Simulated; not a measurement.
# Ge2Zn2P4, r2SCAN: a self-consistent calculation at fixed positions

Program: an electronic-structure code (development build), plane waves with its own PAW datasets. The cell is strained, with displaced atoms. It was generated, and needn't be a real material.

## Input

Lengths are in Å, energies in eV and positions fractional. Keys for the starting density, mixing and convergence are left out.

```yaml
crystal:
  lattice:
    - [-0.090451, 5.462843, -0.052696]
    - [5.449948, -0.090451, 0.157463]
    - [2.524592, 2.73812, -5.469483]
  atoms:
    - { symbol: Ge, position: [0.542352, 0.504645, 0.990106] }
    - { symbol: Ge, position: [0.245168, 0.750009, 0.467633] }
    - { symbol: Zn, position: [0.973661, 0.000323, 0.008593] }
    - { symbol: Zn, position: [0.747543, 0.238626, 0.491555] }
    - { symbol: P, position: [0.395977, 0.362796, 0.748258] }
    - { symbol: P, position: [0.616156, 0.147141, 0.254162] }
    - { symbol: P, position: [0.836705, 0.845919, 0.764896] }
    - { symbol: P, position: [0.11512, 0.602961, 0.263643] }
kpoints:
  mp_grid: { grid: [4, 4, 3], shift: [0.5, 0.0, 0.5] }
magnetization:
  spin_polarized: false
scf:
  occupations: { method: fermi_dirac }
  lower_state_search: "off"
hamiltonian:
  pseudopotentials: { kind: paw }
  xc: r2scan
basis:
  ecutwfc: 500
```

## Result

- Free energy: -18294.1874 eV per cell, -2286.7734 eV per atom (its zero depends on the PAW datasets)
- Energy extrapolated to zero smearing: -18294.1867 eV per cell
- Valence electrons: 72
- k-points at the start of the run: 24
- Spin: not polarised

Electrons near each atom are the smooth valence density's integral over a sphere (radii in Å: Ge 1.40, Zn 1.40, P 1.39). The spheres may overlap, only waves up to 11 Å⁻¹ are summed, and the values aren't ionic charges.

| Atom | Electrons |
|---|---|
| Ge 1 | 13.43 |
| Ge 2 | 13.09 |
| Zn 3 | 11.34 |
| Zn 4 | 11.72 |
| P 5 | 4.49 |
| P 6 | 4.76 |
| P 7 | 4.88 |
| P 8 | 4.77 |

Long-wave Fourier components of the smooth valence density, as the integral over the cell of the density times exp(-iG·r), in electrons:

| h k l | d, Å | Re | Im |
|---|---|---|---|
| 0 0 1 | 5.514 | 0.13 | -2.76 |
| 0 1 0 | 4.993 | -1.78 | 1.44 |
| 1 0 1 | 4.928 | -4.14 | 4.20 |
| 1 0 0 | 4.859 | -1.99 | 4.11 |
| 0 1 1 | 4.774 | -0.90 | -1.75 |
| 1 -1 0 | 3.918 | -0.40 | -1.49 |
| 1 1 1 | 3.793 | 0.20 | -6.02 |
| 1 -1 1 | 3.277 | 37.9 | 10.1 |
| 1 1 0 | 3.166 | 35.6 | 7.45 |
| 0 1 -1 | 3.129 | -2.48 | 0.27 |
| 1 -1 -1 | 3.116 | 36.4 | -11.3 |
| 1 1 2 | 3.086 | 35.6 | -3.01 |
| 1 0 2 | 3.075 | 2.33 | 1.52 |
| 1 0 -1 | 3.025 | 0.98 | 6.72 |

This state isn't known to be the ground state.
